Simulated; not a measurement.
# PtCrS2, r2SCAN with spin-orbit coupling: a self-consistent calculation at fixed positions

Program: an electronic-structure code (development build), plane waves with its own PAW datasets. The cell is a known structure type with other elements put in, then strained and with its atoms displaced. It was generated, and needn't be a real material.

## Input

Lengths are in Å, energies in eV and positions fractional. Keys for the starting density, mixing and convergence are left out.

```yaml
crystal:
  lattice:
    - [1.59026, 2.90302, -0.026463]
    - [-1.867378, 3.063014, -0.05852]
    - [0.154948, -2.084455, 6.607852]
  atoms:
    - { symbol: Pt, position: [0.135084, 0.173142, 0.471729] }
    - { symbol: Cr, position: [0.934783, 0.001664, 0.978409], spin: 3, spin_axis: [0.02236, -0.30076, 0.95344] }
    - { symbol: S, position: [0.256173, 0.189561, 0.774352] }
    - { symbol: S, position: [0.778551, 0.663333, 0.211097] }
kpoints:
  mp_grid: { grid: [6, 6, 3], shift: [0.5, 0.5, 0.5] }
magnetization:
  noncollinear: true
  spin_orbit: true
scf:
  occupations: { method: fermi_dirac, width: 0.112 }
hamiltonian:
  pseudopotentials: { kind: paw_fr }
  xc: r2scan
basis:
  ecutwfc: 500
```

## Result

- Free energy: -17705.5091 eV per cell, -4426.3773 eV per atom (its zero depends on the PAW datasets)
- Energy extrapolated to zero smearing: -17705.4594 eV per cell
- Valence electrons: 44
- k-points at the start of the run: 108
- Spin: spinor wavefunctions
- Total spin moment of the cell: about (0.1, -0.7, 2.2) μB

Electrons near each atom are the smooth valence density's integral over a sphere (radii in Å: Pt 1.40, Cr 1.40, S 1.32). The spheres may overlap, only waves up to 11 Å⁻¹ are summed, and the values aren't ionic charges. The spin moments are the program's own, under a smooth weight round each atom that overlaps its neighbours', so an atom can show some of a neighbour's spin and they needn't add up to the total.

| Atom | Electrons | Spin moment (x, y, z), μB |
|---|---|---|
| Pt 1 | 17.16 | -0.01, 0.09, -0.29 |
| Cr 2 | 13.41 | 0.06, -0.79, 2.51 |
| S 3 | 6.01 | 0.00, 0.02, -0.06 |
| S 4 | 5.45 | 0.00, 0.03, -0.09 |

Long-wave Fourier components of the smooth valence density, as its integral over the cell times exp(-iG·r), in electrons:

| h k l | d, Å | Re | Im |
|---|---|---|---|
| 0 0 1 | 6.577 | -1.32 | -0.99 |
| 0 0 2 | 3.288 | 15.1 | 6.18 |
| 0 1 0 | 3.057 | 14.1 | -10.1 |
| 0 1 -1 | 2.990 | 1.24 | 6.77 |
| 1 1 -1 | 2.951 | 13.5 | 11.3 |
| 1 0 0 | 2.839 | 15.3 | -4.13 |
| 1 1 0 | 2.825 | 0.26 | -7.63 |
| 1 0 -1 | 2.754 | -0.86 | 11.6 |
| 0 1 1 | 2.595 | 5.95 | 10.2 |
| 1 1 -2 | 2.578 | 5.69 | -5.03 |
| 1 0 1 | 2.481 | 3.48 | 9.57 |
| 0 1 -2 | 2.478 | 7.91 | -11.5 |
| 1 1 1 | 2.344 | 7.62 | 11.7 |
| 1 0 -2 | 2.320 | 9.27 | -6.15 |

This state isn't known to be the ground state.
